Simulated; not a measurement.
# Li2Mn2V2O8, PBE: a self-consistent calculation at fixed positions

Program: an electronic-structure code (development build), plane waves with its own PAW datasets. The cell is disordered. It was generated, and needn't be a real material.

## Input

Lengths are in Å, energies in eV and positions fractional. Keys for the starting density, mixing and convergence are left out.

```yaml
crystal:
  lattice:
    - [5.216798, 0.587973, 0.00558]
    - [-0.122979, 6.132477, -0.022849]
    - [-0.727917, 0.728208, 5.680356]
  atoms:
    - { symbol: Li, position: [0.297553, 0.250508, 0.058508] }
    - { symbol: Li, position: [0.732318, 0.168123, 0.72911] }
    - { symbol: Mn, position: [0.227062, 0.09732, 0.622904] }
    - { symbol: Mn, position: [0.794523, 0.365272, 0.132841] }
    - { symbol: V, position: [0.593468, 0.833276, 0.070287] }
    - { symbol: V, position: [0.069654, 0.676466, 0.831832] }
    - { symbol: O, position: [0.901009, 0.013681, 0.34921] }
    - { symbol: O, position: [0.355772, 0.809213, 0.416242] }
    - { symbol: O, position: [0.614188, 0.573305, 0.523233] }
    - { symbol: O, position: [0.455033, 0.346906, 0.408793] }
    - { symbol: O, position: [0.93267, 0.422191, 0.517563] }
    - { symbol: O, position: [0.558692, 0.055827, 0.388668] }
    - { symbol: O, position: [0.060769, 0.767484, 0.230667] }
    - { symbol: O, position: [0.615039, 0.833702, 0.650537] }
kpoints:
  mp_grid: { grid: [4, 3, 3], shift: [0.0, 0.0, 0.0] }
magnetization:
  spin_polarized: false
scf:
  occupations: { method: tetrahedron }
  lower_state_search: "off"
hamiltonian:
  pseudopotentials: { kind: paw }
  xc: pbe
basis:
  ecutwfc: 420
```

## Result

- Free energy: -18538.6795 eV per cell, -1324.1914 eV per atom (its zero depends on the PAW datasets)
- Valence electrons: 110
- k-points at the start of the run: 19
- Spin: not polarised

Electrons near each atom are the smooth valence density's integral over a sphere (radii in Å: Li 1.40, Mn 1.40, V 1.40, O 0.95). The spheres may overlap, only waves up to 11 Å⁻¹ are summed, and the values aren't ionic charges.

| Atom | Electrons |
|---|---|
| Li 1 | 2.70 |
| Li 2 | 2.81 |
| Mn 3 | 13.97 |
| Mn 4 | 13.88 |
| V 5 | 11.52 |
| V 6 | 11.46 |
| O 7 | 5.36 |
| O 8 | 5.36 |
| O 9 | 5.29 |
| O 10 | 5.38 |
| O 11 | 5.38 |
| O 12 | 5.40 |
| O 13 | 5.32 |
| O 14 | 5.41 |

Long-wave Fourier components of the smooth valence density, as its integral over the cell times exp(-iG·r), in electrons:

| h k l | d, Å | Re | Im |
|---|---|---|---|
| 0 1 0 | 6.051 | 6.93 | 5.80 |
| 0 0 1 | 5.684 | -13.1 | -7.38 |
| 1 0 0 | 5.188 | -1.88 | 7.77 |
| 0 1 1 | 4.457 | -13.6 | 10.8 |
| 1 1 0 | 4.165 | -7.25 | -13.0 |
| 1 0 -1 | 4.091 | -8.20 | 4.94 |
| 0 1 -1 | 3.886 | -3.60 | 6.34 |
| 1 -1 0 | 3.745 | -11.7 | -9.00 |
| 1 0 1 | 3.616 | 21.4 | 15.9 |
| 1 -1 -1 | 3.410 | -14.7 | -2.18 |
| 1 1 -1 | 3.368 | -1.19 | 18.2 |
| 1 1 1 | 3.352 | -0.40 | -4.07 |
| 0 2 0 | 3.025 | -7.87 | 7.91 |
| 1 -1 1 | 2.904 | -7.28 | 9.75 |

This state isn't known to be the ground state.
